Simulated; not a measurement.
# Ir4Sb4S4, PBEsol: a self-consistent calculation at fixed positions

Program: an electronic-structure code (development build), plane waves with its own PAW datasets. The cell is a slab in vacuum. It was generated, and needn't be a real material.

## Input

Lengths are in Å, energies in eV and positions fractional. Keys for the starting density, mixing and convergence are left out.

```yaml
crystal:
  lattice:
    - [6.13901, 0.0, 0.0]
    - [0.167621, -6.0221, 0.0]
    - [0.0, 0.0, 22.54085343]
  atoms:
    - { symbol: Ir, position: [0.262065, 0.02797, 0.61810041] }
    - { symbol: Ir, position: [0.746473, 0.546211, 0.62290691] }
    - { symbol: Ir, position: [0.287928, 0.471918, 0.48351983] }
    - { symbol: Ir, position: [0.729604, 0.007976, 0.4727159] }
    - { symbol: Sb, position: [0.631098, 0.615666, 0.4530026] }
    - { symbol: Sb, position: [0.378935, 0.12894, 0.51322933] }
    - { symbol: Sb, position: [0.623221, 0.109698, 0.38027527] }
    - { symbol: Sb, position: [0.382454, 0.616914, 0.58539331] }
    - { symbol: S, position: [0.860452, 0.364307, 0.51693868] }
    - { symbol: S, position: [0.127023, 0.890075, 0.45142849] }
    - { symbol: S, position: [0.86482, 0.87668, 0.57976726] }
    - { symbol: S, position: [0.120544, 0.39279, 0.37709309] }
kpoints:
  mp_grid: { grid: [3, 3, 1], shift: [0.5, 0.5, 0.0] }
magnetization:
  spin_polarized: false
scf:
  occupations: { method: fermi_dirac }
  lower_state_search: "off"
hamiltonian:
  pseudopotentials: { kind: paw }
  xc: pbesol
efield:
  axis: 3
  dipole_correction: true
basis:
  ecutwfc: 420
```

## Result

- Free energy: -76358.0529 eV per cell, -6363.1711 eV per atom (its zero depends on the PAW datasets)
- Energy extrapolated to zero smearing: -76357.8943 eV per cell
- Valence electrons: 152
- k-points at the start of the run: 5
- Spin: not polarised

Electrons near each atom are the smooth valence density's integral over a sphere (radii in Å: Ir 1.40, Sb 1.40, S 1.32). The spheres may overlap, only waves up to 11 Å⁻¹ are summed, and the values aren't ionic charges.

| Atom | Electrons |
|---|---|
| Ir 1 | 15.70 |
| Ir 2 | 15.81 |
| Ir 3 | 16.37 |
| Ir 4 | 16.42 |
| Sb 5 | 13.33 |
| Sb 6 | 13.70 |
| Sb 7 | 13.16 |
| Sb 8 | 13.27 |
| S 9 | 5.20 |
| S 10 | 5.18 |
| S 11 | 5.14 |
| S 12 | 4.95 |

Long-wave Fourier components of the smooth valence density, as its integral over the cell times exp(-iG·r), in electrons:

| h k l | d, Å | Re | Im |
|---|---|---|---|
| 0 0 1 | 22.541 | -131 | 10.4 |
| 0 0 2 | 11.270 | 80.2 | -13.5 |
| 0 0 3 | 7.514 | -25.8 | 6.16 |
| 1 0 0 | 6.137 | -30.2 | 1.51 |
| 0 1 0 | 6.022 | 0.38 | -2.22 |
| 1 0 1 | 5.921 | 35.7 | 0.84 |
| 1 0 -1 | 5.921 | 18.0 | -1.21 |
| 0 1 1 | 5.818 | -10.7 | -4.35 |
| 0 1 -1 | 5.818 | 10.6 | 7.81 |
| 0 0 4 | 5.635 | -7.74 | 8.66 |
| 1 0 2 | 5.389 | -33.8 | -4.47 |
| 1 0 -2 | 5.389 | -3.36 | -1.28 |
| 0 1 2 | 5.311 | 13.8 | 7.49 |
| 0 1 -2 | 5.311 | -15.4 | -9.81 |

This state isn't known to be the ground state.
